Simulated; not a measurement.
# Au3Y3Ge3, PBEsol: a self-consistent calculation at fixed positions

Program: an electronic-structure code (development build), plane waves with its own PAW datasets. The cell is a known structure type with other elements put in, at an estimated volume. It was generated, and needn't be a real material.

## Input

Lengths are in Å, energies in eV and positions fractional. Keys for the starting density, mixing and convergence are left out.

```yaml
crystal:
  lattice:
    - [3.563617, 6.172362, 0.0]
    - [-3.563617, 6.172362, 0.0]
    - [0.0, 0.0, 4.213624]
  atoms:
    - { symbol: Au, position: [0.3333, 0.3334, 0.5] }
    - { symbol: Au, position: [0.6667, 0.6666, 0.5] }
    - { symbol: Au, position: [0.0, 0.0, 0.0] }
    - { symbol: "Y", position: [0.5845, 0.4155, 0.0] }
    - { symbol: "Y", position: [0.4155, 0.0, 0.0] }
    - { symbol: "Y", position: [0.0, 0.5845, 0.0] }
    - { symbol: Ge, position: [0.2471, 0.7529, 0.5] }
    - { symbol: Ge, position: [0.7529, 0.0, 0.5] }
    - { symbol: Ge, position: [0.0, 0.2471, 0.5] }
kpoints:
  mp_grid: { grid: [3, 3, 4], shift: [0.0, 0.0, 0.5] }
magnetization:
  spin_polarized: false
scf:
  occupations: { method: fermi_dirac, width: 0.0603 }
  lower_state_search: "off"
hamiltonian:
  pseudopotentials: { kind: paw }
  xc: pbesol
basis:
  ecutwfc: 420
```

## Result

- Free energy: -63173.7453 eV per cell, -7019.3050 eV per atom (its zero depends on the PAW datasets)
- Energy extrapolated to zero smearing: -63173.7063 eV per cell
- Valence electrons: 132
- k-points at the start of the run: 8
- Spin: not polarised

Electrons near each atom are the smooth valence density's integral over a sphere (radii in Å: Au 1.40, Y 1.40, Ge 1.40). The spheres may overlap, only waves up to 11 Å⁻¹ are summed, and the values aren't ionic charges.

| Atom | Electrons |
|---|---|
| Au 1 | 18.01 |
| Au 2 | 18.01 |
| Au 3 | 17.98 |
| Y 4 | 8.86 |
| Y 5 | 8.86 |
| Y 6 | 8.86 |
| Ge 7 | 12.94 |
| Ge 8 | 12.94 |
| Ge 9 | 12.94 |

Long-wave Fourier components of the smooth valence density, as the integral over the cell of the density times exp(-iG·r), in electrons:

| h k l | d, Å | Re | Im |
|---|---|---|---|
| 0 1 0 | 6.172 | 6.55 | 0.00 |
| 1 0 0 | 6.172 | 6.56 | 0.00 |
| 1 1 0 | 6.172 | 6.56 | 0.00 |
| 0 0 1 | 4.214 | -27.1 | 0.00 |
| 1 2 0 | 3.564 | 22.3 | 8.98 |
| 1 -1 0 | 3.564 | 22.3 | 8.98 |
| 2 1 0 | 3.564 | 22.3 | -8.98 |
| 0 1 1 | 3.480 | 11.0 | 0.00 |
| 0 1 -1 | 3.480 | 11.0 | 0.00 |
| 1 0 1 | 3.480 | 11.0 | 0.00 |
| 1 0 -1 | 3.480 | 11.0 | 0.00 |
| 1 1 1 | 3.480 | 11.0 | 0.00 |
| 1 1 -1 | 3.480 | 11.0 | 0.00 |
| 0 2 0 | 3.086 | 0.72 | 0.00 |

This state isn't known to be the ground state.
